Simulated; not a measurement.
# InSiTe3, a composed functional: a self-consistent calculation at fixed positions

Program: an electronic-structure code (development build), plane waves with its own PAW datasets. The cell is strained, with displaced atoms. It was generated, and needn't be a real material.

## Input

Lengths are in Å, energies in eV and positions fractional. Keys for the starting density, mixing and convergence are left out.

```yaml
crystal:
  lattice:
    - [3.545543, 6.103026, 0.080588]
    - [-3.402517, 6.02045, 0.082493]
    - [-0.001922, 0.094944, 7.16422]
  atoms:
    - { symbol: In, position: [0.333242, 0.332946, 0.507151] }
    - { symbol: Si, position: [0.997717, 0.008028, 0.346641] }
    - { symbol: Te, position: [0.000286, 0.64986, 0.227669] }
    - { symbol: Te, position: [0.3382, 0.006727, 0.234048] }
    - { symbol: Te, position: [0.659533, 0.339844, 0.233668] }
kpoints:
  mp_grid: { grid: [3, 3, 3], shift: [0.5, 0.0, 0.0] }
magnetization:
  spin_polarized: false
scf:
  occupations: { method: cold, width: 0.0172 }
  lower_state_search: "off"
hamiltonian:
  pseudopotentials: { kind: paw }
  xc: { exchange: pbe, correlation: none }
basis:
  ecutwfc: 420
```

## Result

- Free energy: -26857.6326 eV per cell, -5371.5265 eV per atom (its zero depends on the PAW datasets)
- Energy extrapolated to zero smearing: -26857.6324 eV per cell
- Valence electrons: 65
- k-points at the start of the run: 14
- Spin: not polarised

Electrons near each atom are the smooth valence density's integral over a sphere (radii in Å: In 1.40, Si 1.40, Te 1.40). The spheres may overlap, only waves up to 11 Å⁻¹ are summed, and the values aren't ionic charges.

| Atom | Electrons |
|---|---|
| In 1 | 11.32 |
| Si 2 | 3.17 |
| Te 3 | 13.99 |
| Te 4 | 14.03 |
| Te 5 | 14.05 |

Long-wave Fourier components of the smooth valence density, as the integral over the cell of the density times exp(-iG·r), in electrons:

| h k l | d, Å | Re | Im |
|---|---|---|---|
| 0 0 1 | 7.162 | -8.33 | -44.7 |
| 1 0 0 | 6.089 | -3.58 | -9.63 |
| 1 1 0 | 6.059 | -4.80 | 9.23 |
| 0 1 0 | 5.966 | -4.42 | -10.7 |
| 1 1 1 | 4.688 | 2.67 | -8.50 |
| 1 0 1 | 4.668 | 4.52 | 7.35 |
| 0 1 1 | 4.616 | 2.61 | 8.38 |
| 1 0 -1 | 4.611 | 3.84 | 9.80 |
| 1 1 -1 | 4.566 | 4.07 | -7.84 |
| 0 1 -1 | 4.553 | 3.97 | 9.45 |
| 0 0 2 | 3.581 | -23.4 | -6.47 |
| 2 1 0 | 3.528 | -6.24 | 27.3 |
| 1 -1 0 | 3.473 | -5.89 | -27.1 |
| 1 2 0 | 3.456 | -5.17 | -27.4 |

This state isn't known to be the ground state.
